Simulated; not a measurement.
# S2Cu3K, r2SCAN: a self-consistent calculation at fixed positions

Program: an electronic-structure code (development build), plane waves with its own PAW datasets. The cell is a known structure type with other elements put in, at an estimated volume. It was generated, and needn't be a real material.

## Input

Lengths are in Å, energies in eV and positions fractional. Keys for the starting density, mixing and convergence are left out.

```yaml
crystal:
  lattice:
    - [5.84741967, 0.0, 0.0]
    - [-2.92370983, 5.06401441, 0.0]
    - [0.0, 0.0, 4.79730169]
  atoms:
    - { symbol: S, position: [0.6667, 0.3333, 0.293] }
    - { symbol: S, position: [0.3333, 0.6667, 0.707] }
    - { symbol: Cu, position: [0.5, 0.0, 0.0] }
    - { symbol: Cu, position: [0.0, 0.5, 0.0] }
    - { symbol: Cu, position: [0.5, 0.5, 0.0] }
    - { symbol: K, position: [0.0, 0.0, 0.5] }
kpoints:
  mp_grid: { grid: [4, 4, 4], shift: [0.0, 0.0, 0.0] }
magnetization:
  spin_polarized: false
scf:
  occupations: { method: fermi_dirac }
  lower_state_search: "off"
hamiltonian:
  pseudopotentials: { kind: paw }
  xc: r2scan
basis:
  ecutwfc: 500
```

## Result

- Free energy: -23250.9600 eV per cell, -3875.1600 eV per atom (its zero depends on the PAW datasets)
- Energy extrapolated to zero smearing: -23250.9600 eV per cell
- Valence electrons: 78
- k-points at the start of the run: 24
- Spin: not polarised

Electrons near each atom are the smooth valence density's integral over a sphere (radii in Å: S 1.32, Cu 1.40, K 1.40). The spheres may overlap, only waves up to 11 Å⁻¹ are summed, and the values aren't ionic charges.

| Atom | Electrons |
|---|---|
| S 1 | 5.48 |
| S 2 | 5.48 |
| Cu 3 | 18.59 |
| Cu 4 | 18.59 |
| Cu 5 | 18.59 |
| K 6 | 7.83 |

Long-wave Fourier components of the smooth valence density, as the integral over the cell of the density times exp(-iG·r), in electrons:

| h k l | d, Å | Re | Im |
|---|---|---|---|
| 1 0 0 | 5.064 | -14.8 | 0.00 |
| 0 1 0 | 5.064 | -14.8 | 0.00 |
| 1 -1 0 | 5.064 | -14.8 | 0.00 |
| 0 0 1 | 4.797 | 41.6 | 0.00 |
| 0 1 1 | 3.483 | -25.8 | 0.00 |
| 0 1 -1 | 3.483 | -14.8 | 0.00 |
| 1 0 1 | 3.483 | -14.8 | 0.00 |
| 1 0 -1 | 3.483 | -25.8 | 0.00 |
| 1 -1 1 | 3.483 | -25.7 | 0.00 |
| 1 -1 -1 | 3.483 | -14.8 | 0.00 |
| 1 1 0 | 2.924 | -4.53 | 0.00 |
| 1 -2 0 | 2.924 | -4.53 | 0.00 |
| 2 -1 0 | 2.924 | -4.53 | 0.00 |
| 2 0 0 | 2.532 | 42.6 | 0.00 |

This state isn't known to be the ground state.
